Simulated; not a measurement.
# Au2Br11MgK4, PBE: a self-consistent calculation at fixed positions

Program: an electronic-structure code (development build), plane waves with its own PAW datasets. The cell is a crystal's, with a point defect. It was generated, and needn't be a real material.

## Input

Lengths are in Å, energies in eV and positions fractional. Keys for the starting density, mixing and convergence are left out.

```yaml
crystal:
  lattice:
    - [-5.157639, -0.008432, 5.127299]
    - [5.113211, -0.012937, 5.082871]
    - [-0.004504, 10.145241, -0.021369]
  atoms:
    - { symbol: Au, position: [0.009805, 0.99551, 0.001893] }
    - { symbol: Au, position: [0.496923, 0.510341, 0.493274] }
    - { symbol: Br, position: [0.253969, 0.738978, 0.499589] }
    - { symbol: Br, position: [0.764773, 0.24284, 0.997296] }
    - { symbol: Mg, position: [0.99459, 0.997903, 0.240217] }
    - { symbol: Br, position: [0.505949, 0.497105, 0.734803] }
    - { symbol: Br, position: [0.235086, 0.75772, 0.001729] }
    - { symbol: Br, position: [0.731243, 0.257089, 0.498516] }
    - { symbol: Br, position: [0.000521, 0.994668, 0.760762] }
    - { symbol: Br, position: [0.497137, 0.509953, 0.268722] }
    - { symbol: Br, position: [0.239695, 0.247344, 0.000533] }
    - { symbol: Br, position: [0.739525, 0.746225, 0.495338] }
    - { symbol: Br, position: [0.27562, 0.260588, 0.504053] }
    - { symbol: Br, position: [0.761946, 0.755763, 0.996259] }
    - { symbol: K, position: [0.008122, 0.491751, 0.246527] }
    - { symbol: K, position: [0.497845, 0.999004, 0.750068] }
    - { symbol: K, position: [0.001633, 0.504749, 0.74932] }
    - { symbol: K, position: [0.50293, 0.008663, 0.250248] }
kpoints:
  mp_grid: { grid: [3, 3, 2], shift: [0.5, 0.0, 0.5] }
magnetization:
  spin_polarized: false
scf:
  occupations: { method: gaussian, width: 0.1145 }
  lower_state_search: "off"
hamiltonian:
  pseudopotentials: { kind: paw }
  xc: pbe
total_charge: -1
basis:
  ecutwfc: 420
```

## Result

- Free energy: -64995.1610 eV per cell, -3610.8423 eV per atom (its zero depends on the PAW datasets)
- Energy extrapolated to zero smearing: -64995.1314 eV per cell
- Valence electrons: 162
- k-points at the start of the run: 9
- Spin: not polarised

Electrons near each atom are the smooth valence density's integral over a sphere (radii in Å: Au 1.40, Br 1.40, Mg 1.40, K 1.40). The spheres may overlap, only waves up to 11 Å⁻¹ are summed, and the values aren't ionic charges.

| Atom | Electrons |
|---|---|
| Au 1 | 18.24 |
| Au 2 | 18.35 |
| Br 3 | 6.19 |
| Br 4 | 6.12 |
| Mg 5 | 8.89 |
| Br 6 | 6.16 |
| Br 7 | 6.21 |
| Br 8 | 6.15 |
| Br 9 | 6.21 |
| Br 10 | 6.30 |
| Br 11 | 6.16 |
| Br 12 | 6.16 |
| Br 13 | 6.19 |
| Br 14 | 6.14 |
| K 15 | 7.81 |
| K 16 | 7.80 |
| K 17 | 7.80 |
| K 18 | 7.81 |

Long-wave Fourier components of the smooth valence density, as its integral over the cell times exp(-iG·r), in electrons:

| h k l | d, Å | Re | Im |
|---|---|---|---|
| 0 0 1 | 10.145 | -0.17 | -3.76 |
| 1 0 0 | 7.272 | 2.82 | -1.38 |
| 0 1 0 | 7.210 | 2.81 | 1.62 |
| 1 0 -1 | 5.917 | 39.1 | 1.78 |
| 1 0 1 | 5.904 | 39.0 | -3.21 |
| 0 1 -1 | 5.887 | 37.1 | 1.92 |
| 0 1 1 | 5.867 | 36.4 | -3.16 |
| 1 -1 0 | 5.135 | 27.8 | -0.29 |
| 1 1 0 | 5.105 | 27.8 | 1.08 |
| 0 0 2 | 5.073 | 21.5 | 0.80 |
| 1 -1 1 | 4.583 | 1.52 | -6.11 |
| 1 -1 -1 | 4.580 | -1.81 | 2.05 |
| 1 1 -1 | 4.568 | -0.71 | 3.43 |
| 1 1 1 | 4.553 | 0.05 | -5.12 |

This state isn't known to be the ground state.
